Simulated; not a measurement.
# Cl6Be3, a composed functional: a self-consistent calculation at fixed positions

Program: an electronic-structure code (development build), plane waves with its own PAW datasets. The cell is a known structure type with other elements put in, then strained and with its atoms displaced. It was generated, and needn't be a real material.

## Input

Lengths are in Å, energies in eV and positions fractional. Keys for the starting density, mixing and convergence are left out.

```yaml
crystal:
  lattice:
    - [2.889846, 5.071616, -0.012935]
    - [-2.926118, 5.092558, -0.065911]
    - [0.05799, -0.04983, 6.459645]
  atoms:
    - { symbol: Cl, position: [0.41452, 0.846939, 0.218384] }
    - { symbol: Cl, position: [0.736781, 0.414494, 0.550485] }
    - { symbol: Cl, position: [0.851698, 0.738009, 0.886243] }
    - { symbol: Cl, position: [0.264203, 0.145448, 0.789918] }
    - { symbol: Cl, position: [0.149695, 0.589064, 0.460651] }
    - { symbol: Cl, position: [0.585882, 0.267194, 0.127084] }
    - { symbol: Be, position: [0.469322, 0.534727, 0.331472] }
    - { symbol: Be, position: [0.002368, 0.471519, 0.669457] }
    - { symbol: Be, position: [0.528793, 0.00501, 0.999512] }
kpoints:
  mp_grid: { grid: [4, 4, 3], shift: [0.0, 0.5, 0.5] }
magnetization:
  spin_polarized: false
scf:
  occupations: { method: fermi_dirac, width: 0.0735 }
  lower_state_search: "off"
hamiltonian:
  pseudopotentials: { kind: paw }
  xc: { exchange: r2scan, correlation: pbe }
basis:
  ecutwfc: 500
```

## Result

- Free energy: -6795.0494 eV per cell, -755.0055 eV per atom (its zero depends on the PAW datasets)
- Energy extrapolated to zero smearing: -6795.0494 eV per cell
- Valence electrons: 48
- k-points at the start of the run: 24
- Spin: not polarised

Electrons near each atom are the smooth valence density's integral over a sphere (radii in Å: Cl 1.28, Be 1.31). The spheres may overlap, only waves up to 11 Å⁻¹ are summed, and the values aren't ionic charges.

| Atom | Electrons |
|---|---|
| Cl 1 | 6.45 |
| Cl 2 | 6.45 |
| Cl 3 | 6.47 |
| Cl 4 | 6.45 |
| Cl 5 | 6.46 |
| Cl 6 | 6.48 |
| Be 7 | 3.36 |
| Be 8 | 3.23 |
| Be 9 | 3.21 |

Long-wave Fourier components of the smooth valence density, as its integral over the cell times exp(-iG·r), in electrons:

| h k l | d, Å | Re | Im |
|---|---|---|---|
| 0 0 1 | 6.458 | -0.12 | -0.03 |
| 1 1 0 | 5.082 | -4.64 | -0.09 |
| 0 1 0 | 5.062 | -4.99 | 0.30 |
| 1 0 0 | 5.032 | -4.94 | -0.04 |
| 0 1 -1 | 4.030 | 7.48 | -0.06 |
| 1 1 -1 | 4.024 | -6.61 | 11.2 |
| 1 0 1 | 3.985 | -5.88 | 11.4 |
| 1 1 1 | 3.964 | -3.86 | -6.39 |
| 1 0 -1 | 3.954 | -3.65 | -6.57 |
| 0 1 1 | 3.940 | 12.6 | -0.06 |
| 0 0 2 | 3.229 | -0.03 | -0.11 |
| 1 2 0 | 2.936 | -4.74 | -7.60 |
| 2 1 0 | 2.918 | -4.57 | 7.57 |
| 1 -1 0 | 2.908 | -4.40 | -7.59 |

This state isn't known to be the ground state.
